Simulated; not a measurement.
# Pd2Co2O4, r2SCAN +U: a self-consistent calculation at fixed positions

Program: an electronic-structure code (development build), plane waves with its own PAW datasets. The cell is a slab in vacuum. It was generated, and needn't be a real material.

## Input

Lengths are in Å, energies in eV and positions fractional. Keys for the starting density, mixing and convergence are left out.

```yaml
crystal:
  lattice:
    - [6.087296, 0.0, 0.0]
    - [-0.605572, -2.778351, 0.0]
    - [0.0, 0.0, 20.96576302]
  atoms:
    - { symbol: Pd, position: [0.982858, 0.133584, 0.41738675], spin: 1.0 }
    - { symbol: Pd, position: [0.924551, 0.641242, 0.53526506], spin: -1.0 }
    - { symbol: Co, position: [0.472081, 0.849718, 0.47775155], spin: 3.0 }
    - { symbol: Co, position: [0.371531, 0.315029, 0.59457712], spin: -3.0 }
    - { symbol: O, position: [0.305087, 0.244571, 0.43938156], spin: 0.0 }
    - { symbol: O, position: [0.272912, 0.723694, 0.54501571], spin: 0.0 }
    - { symbol: O, position: [0.659651, 0.979899, 0.40542288], spin: 0.0 }
    - { symbol: O, position: [0.608927, 0.441477, 0.5236184], spin: 0.0 }
kpoints:
  mp_grid: { grid: [3, 6, 1], shift: [0.0, 0.5, 0.0] }
magnetization:
  spin_polarized: true
scf:
  occupations: { method: fermi_dirac }
hamiltonian:
  pseudopotentials: { kind: paw }
  xc: r2scan
  hubbard:
    projectors: all-electron-ortho-atomic
    sites: [{ species: Co, l: d, u_eff: 4.99 }]
efield:
  axis: 3
  dipole_correction: true
basis:
  ecutwfc: 500
```

## Result

- Free energy: -26497.0395 eV per cell, -3312.1299 eV per atom (its zero depends on the PAW datasets)
- Energy extrapolated to zero smearing: -26496.9830 eV per cell
- Valence electrons: 94
- k-points at the start of the run: 9
- Spin: collinear
- Total spin moment of the cell: about -1.8 μB

Electrons near each atom are the smooth valence density's integral over a sphere (radii in Å: Pd 1.40, Co 1.39, O 0.95). The spheres may overlap, only waves up to 11 Å⁻¹ are summed, and the values aren't ionic charges. The spin moments are the program's own, from other spheres that don't overlap.

| Atom | Electrons | Spin moment, μB |
|---|---|---|
| Pd 1 | 17.35 | 0.34 |
| Pd 2 | 17.40 | 0.03 |
| Co 3 | 18.02 | -0.04 |
| Co 4 | 16.78 | -2.33 |
| O 5 | 5.67 | 0.31 |
| O 6 | 5.87 | -0.11 |
| O 7 | 5.50 | 0.60 |
| O 8 | 5.82 | -0.02 |

Long-wave Fourier components of the smooth valence density, as its integral over the cell times exp(-iG·r), in electrons:

| h k l | d, Å | Re | Im |
|---|---|---|---|
| 0 0 1 | 20.966 | -85.6 | -0.90 |
| 0 0 2 | 10.483 | 63.3 | 1.45 |
| 0 0 3 | 6.989 | -34.4 | -1.28 |
| 1 0 0 | 5.948 | -6.02 | -7.36 |
| 1 0 1 | 5.722 | 12.5 | -0.76 |
| 1 0 -1 | 5.722 | -1.00 | 12.9 |
| 0 0 4 | 5.241 | 7.47 | 0.22 |
| 1 0 2 | 5.173 | -15.4 | 7.57 |
| 1 0 -2 | 5.173 | 5.17 | -13.0 |
| 1 0 3 | 4.529 | 13.7 | -9.98 |
| 1 0 -3 | 4.529 | -4.18 | 6.66 |
| 0 0 5 | 4.193 | 10.9 | 1.60 |
| 1 0 4 | 3.932 | -8.17 | 6.82 |
| 1 0 -4 | 3.932 | -2.12 | 4.44 |

This state isn't known to be the ground state.
